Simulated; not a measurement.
# S, PBE: a self-consistent calculation at fixed positions

Program: an electronic-structure code (development build), plane waves with its own PAW datasets. The system is an isolated atom, molecule or cluster in a periodic box.

## Input

Lengths are in Å, energies in eV and positions fractional. Keys for the starting density, mixing and convergence are left out.

```yaml
crystal:
  lattice:
    - [5.321964, 0.0, 0.0]
    - [0.0, 9.105831, 0.0]
    - [0.0, 0.0, 5.266195]
  atoms:
    - { symbol: S, position: [0.721363, 0.764861, 0.894926] }
kpoints:
  mp_grid: { grid: [1, 1, 1], shift: [0.0, 0.0, 0.0] }
magnetization:
  spin_polarized: false
scf:
  occupations: { method: fermi_dirac }
  lower_state_search: "off"
hamiltonian:
  pseudopotentials: { kind: paw }
  xc: pbe
basis:
  ecutwfc: 420
```

## Result

- Free energy: -898.1883 eV per cell, -898.1883 eV per atom (its zero depends on the PAW datasets)
- Energy extrapolated to zero smearing: -897.9982 eV per cell
- Valence electrons: 6
- k-points at the start of the run: 1
- Spin: not polarised

Electrons near each atom are the smooth valence density's integral over a sphere (radii in Å: S 1.32). The spheres may overlap, only waves up to 11 Å⁻¹ are summed, and the values aren't ionic charges.

| Atom | Electrons |
|---|---|
| S 1 | 4.71 |

Long-wave Fourier components of the smooth valence density, as its integral over the cell times exp(-iG·r), in electrons:

| h k l | d, Å | Re | Im |
|---|---|---|---|
| 0 1 0 | 9.106 | 0.51 | 5.39 |
| 1 0 0 | 5.322 | -0.81 | 4.45 |
| 0 0 1 | 5.266 | 3.55 | 2.76 |
| 1 1 0 | 4.595 | -4.08 | -0.35 |
| 1 -1 0 | 4.595 | 3.95 | 1.11 |
| 0 1 1 | 4.559 | -2.19 | 3.44 |
| 0 1 -1 | 4.559 | 2.79 | 2.97 |
| 0 2 0 | 4.553 | -3.95 | 0.75 |
| 1 0 1 | 3.743 | -2.55 | 2.28 |
| 1 0 -1 | 3.743 | 1.58 | 3.04 |
| 1 1 1 | 3.462 | -2.28 | -2.11 |
| 1 1 -1 | 3.462 | -2.61 | 1.69 |
| 1 -1 1 | 3.462 | 1.85 | 2.50 |
| 1 -1 -1 | 3.462 | 2.88 | -1.17 |

This state isn't known to be the ground state.
